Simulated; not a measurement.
# Li, PBE: a self-consistent calculation at fixed positions

Program: an electronic-structure code (development build), plane waves with its own PAW datasets. The cell matches entry 9011628 of the Crystallography Open Database, at 1.025 times its volume per atom.

## Input

Lengths are in Å, energies in eV and positions fractional. Keys for the starting density, mixing and convergence are left out.

```yaml
crystal:
  lattice:
    - [-1.76434082, 1.76434082, 1.76434082]
    - [1.76434082, -1.76434082, 1.76434082]
    - [1.76434082, 1.76434082, -1.76434082]
  atoms:
    - { symbol: Li, position: [0.0, 0.0, 0.0] }
kpoints:
  mp_grid: { grid: [7, 7, 7], shift: [0.5, 0.5, 0.5] }
magnetization:
  spin_polarized: true
scf:
  occupations: { method: gaussian, width: 0.0102 }
hamiltonian:
  pseudopotentials: { kind: paw }
  xc: pbe
basis:
  ecutwfc: 420
```

## Result

- Free energy: -204.6610 eV per cell, -204.6610 eV per atom (its zero depends on the PAW datasets)
- Energy extrapolated to zero smearing: -204.6609 eV per cell
- Valence electrons: 3
- k-points at the start of the run: 20
- Spin: collinear
- Total spin moment of the cell: about 0.0 μB

Electrons near each atom are the smooth valence density's integral over a sphere (radii in Å: Li 1.40). The spheres may overlap, only waves up to 11 Å⁻¹ are summed, and the values aren't ionic charges. The spin moments are the program's own, from other spheres that don't overlap.

| Atom | Electrons | Spin moment, μB |
|---|---|---|
| Li 1 | 2.46 | -0.02 |

Long-wave Fourier components of the smooth valence density, as its integral over the cell times exp(-iG·r), in electrons:

| h k l | d, Å | Re | Im |
|---|---|---|---|
| 0 0 1 | 2.495 | 1.64 | 0.00 |
| 0 1 0 | 2.495 | 1.64 | 0.00 |
| 0 1 -1 | 2.495 | 1.64 | 0.00 |
| 1 0 0 | 2.495 | 1.64 | 0.00 |
| 1 0 -1 | 2.495 | 1.64 | 0.00 |
| 1 -1 0 | 2.495 | 1.64 | 0.00 |
| 1 1 -1 | 1.764 | 1.40 | 0.00 |
| 1 -1 1 | 1.764 | 1.40 | 0.00 |
| 1 -1 -1 | 1.764 | 1.40 | 0.00 |
| 0 1 1 | 1.441 | 1.19 | 0.00 |
| 0 1 -2 | 1.441 | 1.19 | 0.00 |
| 0 2 -1 | 1.441 | 1.19 | 0.00 |
| 1 0 1 | 1.441 | 1.19 | 0.00 |
| 1 0 -2 | 1.441 | 1.19 | 0.00 |

This state isn't known to be the ground state.
